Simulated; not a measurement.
# Ca2Mo2O8, a composed functional: a self-consistent calculation at fixed positions

Program: an electronic-structure code (development build), plane waves with its own PAW datasets. The cell is strained, with displaced atoms. It was generated, and needn't be a real material.

## Input

Lengths are in Å, energies in eV and positions fractional. Keys for the starting density, mixing and convergence are left out.

```yaml
crystal:
  lattice:
    - [-0.048784, 5.137722, 0.024593]
    - [5.036883, -0.048784, 0.075539]
    - [2.411415, 2.517566, -5.508377]
  atoms:
    - { symbol: Ca, position: [0.828655, 0.629649, 0.75275] }
    - { symbol: Ca, position: [0.141165, 0.38639, 0.224774] }
    - { symbol: Mo, position: [0.379877, 0.105816, 0.745177] }
    - { symbol: Mo, position: [0.608679, 0.880585, 0.230061] }
    - { symbol: O, position: [0.733216, 0.370206, 0.573216] }
    - { symbol: O, position: [0.877537, 0.714573, 0.063534] }
    - { symbol: O, position: [0.197429, 0.054298, 0.567476] }
    - { symbol: O, position: [0.561647, 0.220641, 0.089109] }
    - { symbol: O, position: [0.285595, 0.667444, 0.435425] }
    - { symbol: O, position: [0.155625, 0.302919, 0.92164] }
    - { symbol: O, position: [0.767312, 0.917259, 0.431924] }
    - { symbol: O, position: [0.434776, 0.789975, 0.908998] }
kpoints:
  mp_grid: { grid: [4, 4, 3], shift: [0.0, 0.0, 0.0] }
magnetization:
  spin_polarized: true
scf:
  occupations: { method: tetrahedron }
hamiltonian:
  pseudopotentials: { kind: paw }
  xc:
    exchange: { pbe: { weight: 1.0, kappa: 0.578, mu: 0.2462 } }
    correlation: pbe
basis:
  ecutwfc: 420
```

## Result

- Free energy: -18127.4207 eV per cell, -1510.6184 eV per atom (its zero depends on the PAW datasets)
- Valence electrons: 96
- k-points at the start of the run: 26
- Spin: collinear, with every site's spin moment under 0.01 μB

Electrons near each atom are the smooth valence density's integral over a sphere (radii in Å: Ca 1.40, Mo 1.40, O 0.95). The spheres may overlap, only waves up to 11 Å⁻¹ are summed, and the values aren't ionic charges.

| Atom | Electrons |
|---|---|
| Ca 1 | 8.80 |
| Ca 2 | 8.71 |
| Mo 3 | 14.06 |
| Mo 4 | 14.48 |
| O 5 | 5.68 |
| O 6 | 5.75 |
| O 7 | 5.71 |
| O 8 | 5.86 |
| O 9 | 5.80 |
| O 10 | 5.70 |
| O 11 | 5.71 |
| O 12 | 5.93 |

Long-wave Fourier components of the smooth valence density, as its integral over the cell times exp(-iG·r), in electrons:

| h k l | d, Å | Re | Im |
|---|---|---|---|
| 0 0 1 | 5.556 | 1.58 | 0.98 |
| 1 0 0 | 4.681 | -9.66 | -0.13 |
| 1 0 1 | 4.645 | 4.33 | -0.67 |
| 0 1 0 | 4.638 | 7.61 | 2.86 |
| 0 1 1 | 4.535 | 3.19 | -0.52 |
| 1 -1 0 | 3.631 | -1.27 | -0.52 |
| 1 1 1 | 3.561 | 1.14 | 3.21 |
| 1 -1 1 | 3.060 | 25.6 | 3.28 |
| 1 1 0 | 3.037 | -26.8 | -2.22 |
| 0 1 -1 | 3.027 | -9.00 | -1.11 |
| 1 -1 -1 | 3.019 | -23.6 | -0.28 |
| 1 0 -1 | 3.019 | -7.44 | -0.50 |
| 1 0 2 | 2.990 | 13.5 | -0.89 |
| 1 1 2 | 2.961 | 26.0 | 3.48 |

This state isn't known to be the ground state.
